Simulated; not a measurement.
# Hg5Sr, r2SCAN: a self-consistent calculation at fixed positions

Program: an electronic-structure code (development build), plane waves with its own PAW datasets. The cell is a known structure type with other elements put in, at an estimated volume, with no exact symmetry. It was generated, and needn't be a real material.

## Input

Lengths are in Å, energies in eV and positions fractional. Keys for the starting density, mixing and convergence are left out.

```yaml
crystal:
  lattice:
    - [6.26290478, -0.0039934, 4.485e-05]
    - [-3.13491061, 5.42415453, -0.00106238]
    - [3.488e-05, -0.00092585, 4.82908432]
  atoms:
    - { symbol: Hg, position: [0.308122, 0.680754, 0.037481] }
    - { symbol: Hg, position: [0.664678, 0.310056, 0.993653] }
    - { symbol: Sr, position: [0.995083, 0.952723, 0.011563] }
    - { symbol: Hg, position: [0.52316, 0.017495, 0.501975] }
    - { symbol: Hg, position: [0.521175, 0.510461, 0.519922] }
    - { symbol: Hg, position: [0.990825, 0.496232, 0.461936] }
kpoints:
  mp_grid: { grid: [4, 4, 4], shift: [0.5, 0.5, 0.5] }
magnetization:
  spin_polarized: false
scf:
  occupations: { method: fermi_dirac }
  lower_state_search: "off"
hamiltonian:
  pseudopotentials: { kind: paw }
  xc: r2scan
basis:
  ecutwfc: 500
```

## Result

- Free energy: -72695.1221 eV per cell, -12115.8537 eV per atom (its zero depends on the PAW datasets)
- Energy extrapolated to zero smearing: -72695.0553 eV per cell
- Valence electrons: 110
- k-points at the start of the run: 32
- Spin: not polarised

Electrons near each atom are the smooth valence density's integral over a sphere (radii in Å: Hg 1.40, Sr 1.40). The spheres may overlap, only waves up to 11 Å⁻¹ are summed, and the values aren't ionic charges.

| Atom | Electrons |
|---|---|
| Hg 1 | 18.65 |
| Hg 2 | 18.65 |
| Sr 3 | 7.93 |
| Hg 4 | 18.62 |
| Hg 5 | 18.57 |
| Hg 6 | 18.65 |

Long-wave Fourier components of the smooth valence density, as its integral over the cell times exp(-iG·r), in electrons:

| h k l | d, Å | Re | Im |
|---|---|---|---|
| 1 -1 0 | 5.426 | -32.5 | -4.34 |
| 0 1 0 | 5.422 | -23.7 | 0.65 |
| 1 0 0 | 5.420 | -24.4 | 4.69 |
| 0 0 1 | 4.829 | -9.46 | -5.30 |
| 1 -1 1 | 3.608 | 3.58 | 4.66 |
| 1 -1 -1 | 3.607 | -1.86 | -8.47 |
| 0 1 -1 | 3.607 | 4.45 | -0.67 |
| 1 0 -1 | 3.606 | 11.2 | -0.48 |
| 0 1 1 | 3.606 | 11.4 | 4.50 |
| 1 0 1 | 3.605 | 3.90 | -10.1 |
| 1 -2 0 | 3.132 | 15.7 | -2.66 |
| 2 -1 0 | 3.131 | 16.5 | 1.53 |
| 1 1 0 | 3.129 | 17.4 | 4.18 |
| 2 -2 0 | 2.713 | 34.3 | -3.97 |

This state isn't known to be the ground state.
